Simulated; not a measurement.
# Co4Pd4C4, a composed functional: a self-consistent calculation at fixed positions

Program: an electronic-structure code (development build), plane waves with its own PAW datasets. The cell is a known structure type with other elements put in, at an estimated volume. It was generated, and needn't be a real material.

## Input

Lengths are in Å, energies in eV and positions fractional. Keys for the starting density, mixing and convergence are left out.

```yaml
crystal:
  lattice:
    - [5.328399, 0.0, 0.0]
    - [0.0, 3.372792, 0.0]
    - [0.0, 0.0, 6.328711]
  atoms:
    - { symbol: Co, position: [0.86, 0.25, 0.06] }
    - { symbol: Co, position: [0.64, 0.75, 0.56] }
    - { symbol: Co, position: [0.36, 0.25, 0.44] }
    - { symbol: Co, position: [0.14, 0.75, 0.94] }
    - { symbol: Pd, position: [0.97, 0.25, 0.677] }
    - { symbol: Pd, position: [0.53, 0.75, 0.177] }
    - { symbol: Pd, position: [0.47, 0.25, 0.823] }
    - { symbol: Pd, position: [0.03, 0.75, 0.323] }
    - { symbol: C, position: [0.247, 0.25, 0.121] }
    - { symbol: C, position: [0.253, 0.75, 0.621] }
    - { symbol: C, position: [0.747, 0.25, 0.379] }
    - { symbol: C, position: [0.753, 0.75, 0.879] }
kpoints:
  mp_grid: { grid: [4, 5, 3], shift: [0.5, 0.5, 0.0] }
magnetization:
  spin_polarized: false
scf:
  occupations: { method: fermi_dirac }
  lower_state_search: "off"
hamiltonian:
  pseudopotentials: { kind: paw }
  xc: { exchange: { rpw86: 0.66, rpbe: 0.34 }, correlation: vwn5 }
basis:
  ecutwfc: 420
```

## Result

- Free energy: -49949.8295 eV per cell, -4162.4858 eV per atom (its zero depends on the PAW datasets)
- Energy extrapolated to zero smearing: -49949.6784 eV per cell
- Valence electrons: 156
- k-points at the start of the run: 12
- Spin: not polarised

Electrons near each atom are the smooth valence density's integral over a sphere (radii in Å: Co 1.39, Pd 1.40, C 1.06). The spheres may overlap, only waves up to 11 Å⁻¹ are summed, and the values aren't ionic charges.

| Atom | Electrons |
|---|---|
| Co 1 | 17.53 |
| Co 2 | 17.53 |
| Co 3 | 17.53 |
| Co 4 | 17.53 |
| Pd 5 | 17.80 |
| Pd 6 | 17.80 |
| Pd 7 | 17.80 |
| Pd 8 | 17.80 |
| C 9 | 3.79 |
| C 10 | 3.79 |
| C 11 | 3.79 |
| C 12 | 3.79 |

Long-wave Fourier components of the smooth valence density, as its integral over the cell times exp(-iG·r), in electrons:

| h k l | d, Å | Re | Im |
|---|---|---|---|
| 1 0 1 | 4.076 | 9.70 | 0.00 |
| 1 0 -1 | 4.076 | 9.70 | 0.00 |
| 0 0 2 | 3.164 | 8.87 | 0.00 |
| 0 1 1 | 2.977 | 16.6 | 0.00 |
| 0 1 -1 | 2.977 | -16.6 | 0.00 |
| 1 0 2 | 2.721 | 23.4 | 0.00 |
| 1 0 -2 | 2.721 | -23.4 | 0.00 |
| 2 0 0 | 2.664 | 22.3 | 0.00 |
| 1 1 1 | 2.599 | 24.3 | 0.00 |
| 1 1 -1 | 2.599 | 24.3 | 0.00 |
| 1 -1 1 | 2.599 | -24.3 | 0.00 |
| 1 -1 -1 | 2.599 | -24.3 | 0.00 |
| 2 0 1 | 2.455 | 3.29 | 0.00 |
| 2 0 -1 | 2.455 | -3.29 | 0.00 |

This state isn't known to be the ground state.
